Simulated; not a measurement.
# As2Mg2Na2, PBE: a self-consistent calculation at fixed positions

Program: an electronic-structure code (development build), plane waves with its own PAW datasets. The cell is disordered. It was generated, and needn't be a real material.

## Input

Lengths are in Å, energies in eV and positions fractional. Keys for the starting density, mixing and convergence are left out.

```yaml
crystal:
  lattice:
    - [4.641168, -0.54165, -0.177135]
    - [0.425319, 6.454824, 0.165895]
    - [0.034035, 0.520051, 4.819088]
  atoms:
    - { symbol: As, position: [0.272983, 0.623427, 0.94412] }
    - { symbol: As, position: [0.281944, 0.051629, 0.010993] }
    - { symbol: Mg, position: [0.810969, 0.621148, 0.430114] }
    - { symbol: Mg, position: [0.767386, 0.865464, 0.883173] }
    - { symbol: Na, position: [0.785745, 0.329217, 0.981917] }
    - { symbol: Na, position: [0.290166, 0.312428, 0.459246] }
kpoints:
  mp_grid: { grid: [4, 3, 4], shift: [0.0, 0.5, 0.5] }
magnetization:
  spin_polarized: false
scf:
  occupations: { method: fermi_dirac }
  lower_state_search: "off"
hamiltonian:
  pseudopotentials: { kind: paw }
  xc: pbe
basis:
  ecutwfc: 420
```

## Result

- Free energy: -16533.0291 eV per cell, -2755.5048 eV per atom (its zero depends on the PAW datasets)
- Energy extrapolated to zero smearing: -16532.9832 eV per cell
- Valence electrons: 68
- k-points at the start of the run: 24
- Spin: not polarised

Electrons near each atom are the smooth valence density's integral over a sphere (radii in Å: As 1.40, Mg 1.40, Na 1.40). The spheres may overlap, only waves up to 11 Å⁻¹ are summed, and the values aren't ionic charges.

| Atom | Electrons |
|---|---|
| As 1 | 13.90 |
| As 2 | 13.96 |
| Mg 3 | 8.82 |
| Mg 4 | 8.94 |
| Na 5 | 8.38 |
| Na 6 | 8.35 |

Long-wave Fourier components of the smooth valence density, as the integral over the cell of the density times exp(-iG·r), in electrons:

| h k l | d, Å | Re | Im |
|---|---|---|---|
| 0 1 0 | 6.407 | -4.36 | 3.32 |
| 0 0 1 | 4.801 | 23.4 | 4.45 |
| 1 0 0 | 4.667 | -0.53 | -8.79 |
| 0 1 1 | 4.109 | 5.87 | 6.21 |
| 1 -1 0 | 3.857 | 4.08 | -5.92 |
| 1 1 0 | 3.692 | -9.24 | -0.95 |
| 0 1 -1 | 3.621 | 16.6 | 0.87 |
| 1 0 -1 | 3.409 | -0.74 | -7.68 |
| 1 0 1 | 3.287 | -3.77 | -8.16 |
| 0 2 0 | 3.203 | -0.33 | -6.56 |
| 1 -1 -1 | 3.182 | -6.71 | 5.86 |
| 1 1 1 | 2.995 | 8.93 | -0.07 |
| 1 1 -1 | 2.863 | 20.2 | -8.88 |
| 1 -1 1 | 2.858 | -23.0 | 2.24 |

This state isn't known to be the ground state.
